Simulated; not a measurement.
# Rb3Cl6Sc, r2SCAN: a self-consistent calculation at fixed positions

Program: an electronic-structure code (development build), plane waves with its own PAW datasets. The cell is a known structure type with other elements put in, at an estimated volume, with no exact symmetry. It was generated, and needn't be a real material.

## Input

Lengths are in Å, energies in eV and positions fractional. Keys for the starting density, mixing and convergence are left out.

```yaml
crystal:
  lattice:
    - [0.10373222, 5.36499492, 5.23806864]
    - [5.29421462, 0.13313475, 5.20866511]
    - [5.34644447, 5.38782224, 0.0809049]
  atoms:
    - { symbol: Rb, position: [0.232111, 0.253005, 0.269532] }
    - { symbol: Rb, position: [0.741239, 0.746121, 0.753123] }
    - { symbol: Rb, position: [0.492261, 0.487488, 0.516321] }
    - { symbol: Cl, position: [0.220852, 0.777198, 0.774562] }
    - { symbol: Cl, position: [0.775059, 0.21664, 0.756538] }
    - { symbol: Cl, position: [0.76801, 0.215944, 0.23413] }
    - { symbol: Cl, position: [0.215208, 0.776671, 0.231489] }
    - { symbol: Cl, position: [0.757063, 0.781621, 0.242744] }
    - { symbol: Cl, position: [0.2454, 0.204659, 0.774386] }
    - { symbol: Sc, position: [0.973803, 0.992248, 0.017849] }
kpoints:
  mp_grid: { grid: [3, 3, 3], shift: [0.5, 0.5, 0.0] }
magnetization:
  spin_polarized: false
scf:
  occupations: { method: fermi_dirac }
  lower_state_search: "off"
hamiltonian:
  pseudopotentials: { kind: paw }
  xc: r2scan
basis:
  ecutwfc: 500
```

## Result

- Free energy: -18497.9941 eV per cell, -1849.7994 eV per atom (its zero depends on the PAW datasets)
- Energy extrapolated to zero smearing: -18497.9941 eV per cell
- Valence electrons: 80
- k-points at the start of the run: 14
- Spin: not polarised

Electrons near each atom are the smooth valence density's integral over a sphere (radii in Å: Rb 1.40, Cl 1.28, Sc 1.40). The spheres may overlap, only waves up to 11 Å⁻¹ are summed, and the values aren't ionic charges.

| Atom | Electrons |
|---|---|
| Rb 1 | 7.43 |
| Rb 2 | 7.43 |
| Rb 3 | 7.60 |
| Cl 4 | 6.30 |
| Cl 5 | 6.30 |
| Cl 6 | 6.32 |
| Cl 7 | 6.29 |
| Cl 8 | 6.36 |
| Cl 9 | 6.30 |
| Sc 10 | 9.92 |

Long-wave Fourier components of the smooth valence density, as its integral over the cell times exp(-iG·r), in electrons:

| h k l | d, Å | Re | Im |
|---|---|---|---|
| 1 1 1 | 6.187 | 7.75 | 0.80 |
| 0 0 1 | 6.061 | 4.89 | -0.22 |
| 1 0 0 | 6.028 | 6.73 | 1.19 |
| 0 1 0 | 5.984 | 9.11 | 0.08 |
| 1 0 1 | 5.307 | 14.0 | -1.45 |
| 0 1 1 | 5.267 | 14.0 | 0.81 |
| 1 1 0 | 5.182 | 13.7 | 2.39 |
| 1 1 2 | 3.794 | 14.5 | -2.95 |
| 2 1 1 | 3.747 | 14.2 | 3.13 |
| 1 2 1 | 3.711 | 15.0 | 2.18 |
| 1 -1 0 | 3.685 | 14.7 | 0.88 |
| 1 0 -1 | 3.676 | 13.7 | 3.37 |
| 0 1 -1 | 3.670 | 14.4 | 2.64 |
| 2 1 2 | 3.239 | 0.79 | 0.67 |

This state isn't known to be the ground state.
